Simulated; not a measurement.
# CoSe4GeCu2, LDA +U with spin-orbit coupling: a self-consistent calculation at fixed positions

Program: an electronic-structure code (development build), plane waves with its own PAW datasets. The cell is a known structure type with other elements put in, then strained and with its atoms displaced. It was generated, and needn't be a real material.

## Input

Lengths are in Å, energies in eV and positions fractional. Keys for the starting density, mixing and convergence are left out.

```yaml
crystal:
  lattice:
    - [-0.003607, 5.5006, 0.000313]
    - [5.514204, -0.003607, 0.009682]
    - [2.745634, 2.748184, -5.488598]
  atoms:
    - { symbol: Co, position: [0.99863, 0.99031, 8.7e-05], spin: 3, spin_axis: [-0.00066, 1.0, 6.0e-05] }
    - { symbol: Se, position: [0.367039, 0.366365, 0.763593] }
    - { symbol: Se, position: [0.611864, 0.089765, 0.286753] }
    - { symbol: Se, position: [0.896494, 0.867656, 0.748132] }
    - { symbol: Se, position: [0.113681, 0.630639, 0.249913] }
    - { symbol: Ge, position: [0.481695, 0.505135, 0.020956] }
    - { symbol: Cu, position: [0.755179, 0.267285, 0.506073], spin: 1, spin_axis: [-0.00066, 1.0, 6.0e-05] }
    - { symbol: Cu, position: [0.255415, 0.743789, 0.512448], spin: 1, spin_axis: [-0.00066, 1.0, 6.0e-05] }
kpoints:
  mp_grid: { grid: [4, 4, 4], shift: [0.5, 0.0, 0.0] }
magnetization:
  noncollinear: true
  spin_orbit: true
scf:
  occupations: { method: fermi_dirac }
hamiltonian:
  pseudopotentials: { kind: paw_fr }
  xc: lda
  hubbard:
    projectors: all-electron-ortho-atomic
    sites:
      - { species: Co, l: d, u_eff: 1.47 }
      - { species: Cu, l: d, u_eff: 1.78 }
basis:
  ecutwfc: 420
```

## Result

- Free energy: -43924.3013 eV per cell, -5490.5377 eV per atom (its zero depends on the PAW datasets)
- Energy extrapolated to zero smearing: -43924.2554 eV per cell
- Valence electrons: 133
- k-points at the start of the run: 64
- Spin: spinor wavefunctions
- Total spin moment of the cell: about (-0.8, 1.4, -2.1) μB

Electrons near each atom are the smooth valence density's integral over a sphere (radii in Å: Co 1.39, Se 1.40, Ge 1.40, Cu 1.40). The spheres may overlap, only waves up to 11 Å⁻¹ are summed, and the values aren't ionic charges. The spin moments are the program's own, under a smooth weight round each atom that overlaps its neighbours', so an atom can show some of a neighbour's spin and they needn't add up to the total.

| Atom | Electrons | Spin moment (x, y, z), μB |
|---|---|---|
| Co 1 | 16.63 | -0.56, 1.03, -1.51 |
| Se 2 | 15.17 | -0.02, 0.04, -0.05 |
| Se 3 | 15.13 | -0.02, 0.04, -0.05 |
| Se 4 | 15.18 | -0.02, 0.04, -0.06 |
| Se 5 | 15.26 | -0.02, 0.04, -0.06 |
| Ge 6 | 13.00 | -0.01, 0.01, -0.02 |
| Cu 7 | 18.72 | -0.02, 0.03, -0.04 |
| Cu 8 | 18.91 | -0.02, 0.03, -0.04 |

Eigenvalues of the Hubbard occupation matrices (spin and orbital together):

- Co 1 3d: 0.30 0.32 0.38 0.92 0.95 0.97 0.97 0.97 0.97 0.99
- Cu 7 3d: 0.97 0.97 0.97 0.98 0.98 0.98 0.98 0.99 0.99 0.99
- Cu 8 3d: 0.96 0.97 0.97 0.97 0.98 0.98 0.98 0.99 0.99 0.99

Long-wave Fourier components of the smooth valence density, as its integral over the cell times exp(-iG·r), in electrons:

| h k l | d, Å | Re | Im |
|---|---|---|---|
| 0 0 1 | 5.494 | -9.48 | 0.75 |
| 0 1 0 | 4.935 | 2.96 | 3.96 |
| 0 1 1 | 4.921 | 4.51 | 1.52 |
| 1 0 0 | 4.919 | 4.82 | -3.18 |
| 1 0 1 | 4.918 | 6.83 | -1.16 |
| 1 -1 0 | 3.897 | -7.43 | -1.10 |
| 1 1 1 | 3.892 | -7.11 | 6.57 |
| 1 -1 1 | 3.182 | 58.3 | 41.8 |
| 1 1 0 | 3.179 | 48.5 | 44.1 |
| 1 -1 -1 | 3.175 | 53.1 | -40.8 |
| 1 1 2 | 3.172 | 49.1 | -51.2 |
| 0 1 -1 | 3.056 | 0.60 | 1.92 |
| 1 0 -1 | 3.049 | 2.78 | -5.92 |
| 1 0 2 | 3.048 | -1.98 | -1.27 |

This state isn't known to be the ground state.
